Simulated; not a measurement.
# Sb8Mg8Cu8, a composed functional: a self-consistent calculation at fixed positions

Program: an electronic-structure code (development build), plane waves with its own PAW datasets. The cell is disordered. It was generated, and needn't be a real material.

## Input

Lengths are in Å, energies in eV and positions fractional. Keys for the starting density, mixing and convergence are left out.

```yaml
crystal:
  lattice:
    - [7.778149, 0.583299, 1.110066]
    - [1.266604, 8.167399, -1.404138]
    - [-1.066805, 0.039003, 7.425566]
  atoms:
    - { symbol: Sb, position: [0.229143, 0.330334, 0.057429] }
    - { symbol: Sb, position: [0.588202, 0.734157, 0.440682] }
    - { symbol: Sb, position: [0.693243, 0.043724, 0.134387] }
    - { symbol: Sb, position: [0.492784, 0.126548, 0.417365] }
    - { symbol: Sb, position: [0.44631, 0.505504, 0.931317] }
    - { symbol: Sb, position: [0.059095, 0.203727, 0.774741] }
    - { symbol: Sb, position: [0.80147, 0.027242, 0.567783] }
    - { symbol: Sb, position: [0.314884, 0.72427, 0.715729] }
    - { symbol: Mg, position: [0.882704, 0.419423, 0.162257] }
    - { symbol: Mg, position: [0.175669, 0.7876, 0.357472] }
    - { symbol: Mg, position: [0.528222, 0.369419, 0.232392] }
    - { symbol: Mg, position: [0.857367, 0.755797, 0.223848] }
    - { symbol: Mg, position: [0.050724, 0.143455, 0.405304] }
    - { symbol: Mg, position: [0.977893, 0.725322, 0.626227] }
    - { symbol: Mg, position: [0.726517, 0.270467, 0.872689] }
    - { symbol: Mg, position: [0.486619, 0.809722, 0.109548] }
    - { symbol: Cu, position: [0.892741, 0.44712, 0.524828] }
    - { symbol: Cu, position: [0.535099, 0.039361, 0.82483] }
    - { symbol: Cu, position: [0.308491, 0.992714, 0.590489] }
    - { symbol: Cu, position: [0.926425, 0.969837, 0.889397] }
    - { symbol: Cu, position: [0.135794, 0.691406, 0.002788] }
    - { symbol: Cu, position: [0.18661, 0.007441, 0.083799] }
    - { symbol: Cu, position: [0.567263, 0.466852, 0.590065] }
    - { symbol: Cu, position: [0.750887, 0.61839, 0.889943] }
kpoints:
  mp_grid: { grid: [3, 3, 3], shift: [0.0, 0.5, 0.5] }
magnetization:
  spin_polarized: false
scf:
  occupations: { method: fermi_dirac }
  lower_state_search: "off"
hamiltonian:
  pseudopotentials: { kind: paw }
  xc: { exchange: { rpbe: 0.49, pbe: 0.51 }, correlation: pbe }
basis:
  ecutwfc: 420
```

## Result

- Free energy: -120323.8476 eV per cell, -5013.4936 eV per atom (its zero depends on the PAW datasets)
- Energy extrapolated to zero smearing: -120323.6981 eV per cell
- Valence electrons: 352
- k-points at the start of the run: 14
- Spin: not polarised

Electrons near each atom are the smooth valence density's integral over a sphere (radii in Å: Sb 1.40, Mg 1.40, Cu 1.40). The spheres may overlap, only waves up to 11 Å⁻¹ are summed, and the values aren't ionic charges.

| Atom | Electrons |
|---|---|
| Sb 1 | 13.26 |
| Sb 2 | 13.19 |
| Sb 3 | 13.47 |
| Sb 4 | 13.33 |
| Sb 5 | 13.42 |
| Sb 6 | 13.33 |
| Sb 7 | 13.34 |
| Sb 8 | 13.27 |
| Mg 9 | 9.00 |
| Mg 10 | 9.05 |
| Mg 11 | 9.17 |
| Mg 12 | 9.16 |
| Mg 13 | 9.12 |
| Mg 14 | 9.15 |
| Mg 15 | 9.27 |
| Mg 16 | 9.15 |
| Cu 17 | 18.35 |
| Cu 18 | 18.37 |
| Cu 19 | 18.76 |
| Cu 20 | 18.64 |
| Cu 21 | 18.47 |
| Cu 22 | 18.37 |
| Cu 23 | 18.48 |
| Cu 24 | 18.28 |

Long-wave Fourier components of the smooth valence density, as the integral over the cell of the density times exp(-iG·r), in electrons:

| h k l | d, Å | Re | Im |
|---|---|---|---|
| 0 1 0 | 8.075 | 27.8 | 13.6 |
| 1 0 0 | 7.718 | -5.47 | 12.1 |
| 0 0 1 | 7.371 | 18.9 | 32.1 |
| 1 1 0 | 6.241 | 17.6 | -20.2 |
| 0 1 -1 | 6.030 | 4.64 | 6.43 |
| 1 0 1 | 5.431 | 7.54 | -16.7 |
| 1 0 -1 | 5.235 | 22.4 | -13.0 |
| 1 -1 0 | 5.092 | -3.11 | -29.7 |
| 1 1 -1 | 5.055 | -1.20 | 14.6 |
| 0 1 1 | 5.001 | 0.20 | 9.37 |
| 1 1 1 | 4.516 | 15.5 | 48.1 |
| 1 -1 1 | 4.497 | 13.0 | 13.3 |
| 0 2 0 | 4.037 | 38.6 | -19.3 |
| 1 -1 -1 | 3.937 | 18.9 | 13.4 |

This state isn't known to be the ground state.
